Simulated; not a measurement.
# O2PrRb, PBE with spin-orbit coupling: a self-consistent calculation at fixed positions

Program: an electronic-structure code (development build), plane waves with its own PAW datasets. The cell is a known structure type with other elements put in, at an estimated volume. It was generated, and needn't be a real material.

## Input

Lengths are in Å, energies in eV and positions fractional. Keys for the starting density, mixing and convergence are left out.

```yaml
crystal:
  lattice:
    - [3.55164, 0.0, 0.0]
    - [-1.77582, 3.075813, 0.0]
    - [-1.77582, 1.025271, 6.657184]
  atoms:
    - { symbol: O, position: [0.223, 0.777, 0.669] }
    - { symbol: O, position: [0.777, 0.223, 0.331] }
    - { symbol: Pr, position: [0.5, 0.5, 0.5], spin: 2, spin_axis: [-0.25493, 0.14719, 0.95569] }
    - { symbol: Rb, position: [0.0, 0.0, 0.0] }
kpoints:
  mp_grid: { grid: [6, 6, 3], shift: [0.5, 0.5, 0.0] }
magnetization:
  noncollinear: true
  spin_orbit: true
scf:
  occupations: { method: cold, width: 0.014 }
hamiltonian:
  pseudopotentials: { kind: paw_fr }
  xc: pbe
basis:
  ecutwfc: 420
```

## Result

- Free energy: -11348.9224 eV per cell, -2837.2306 eV per atom (its zero depends on the PAW datasets)
- Energy extrapolated to zero smearing: -11348.9224 eV per cell
- Valence electrons: 34
- k-points at the start of the run: 54
- Spin: spinor wavefunctions
- Total spin moment of the cell: about (-0.1, 0.1, 1.9) μB

Electrons near each atom are the smooth valence density's integral over a sphere (radii in Å: O 0.95, Pr 1.40, Rb 1.40). The spheres may overlap, only waves up to 11 Å⁻¹ are summed, and the values aren't ionic charges. The spin moments are the program's own, under a smooth weight round each atom that overlaps its neighbours', so an atom can show some of a neighbour's spin and they needn't add up to the total.

| Atom | Electrons | Spin moment (x, y, z), μB |
|---|---|---|
| O 1 | 5.67 | 0.00, 0.00, 0.02 |
| O 2 | 5.67 | 0.00, 0.00, 0.02 |
| Pr 3 | 10.66 | -0.11, 0.08, 1.67 |
| Rb 4 | 7.50 | 0.00, 0.00, 0.01 |

Long-wave Fourier components of the smooth valence density, as its integral over the cell times exp(-iG·r), in electrons:

| h k l | d, Å | Re | Im |
|---|---|---|---|
| 0 0 1 | 6.657 | -8.96 | 0.00 |
| 0 0 2 | 3.329 | 6.00 | 0.00 |
| 0 1 0 | 3.040 | 0.04 | 0.00 |
| 1 0 0 | 3.040 | 0.05 | 0.00 |
| 1 -1 -1 | 3.040 | 0.04 | 0.00 |
| 0 1 1 | 2.939 | 1.06 | 0.00 |
| 1 0 -1 | 2.939 | 1.06 | 0.00 |
| 1 -1 0 | 2.939 | 1.06 | 0.00 |
| 0 1 -1 | 2.619 | 14.5 | 0.00 |
| 1 0 1 | 2.619 | 14.5 | 0.00 |
| 1 -1 -2 | 2.619 | 14.5 | 0.00 |
| 0 1 2 | 2.437 | 4.69 | 0.00 |
| 1 0 -2 | 2.437 | 4.69 | 0.00 |
| 1 -1 1 | 2.437 | 4.69 | 0.00 |

This state isn't known to be the ground state. An open f shell has many self-consistent states, and a run often ends in a higher one.
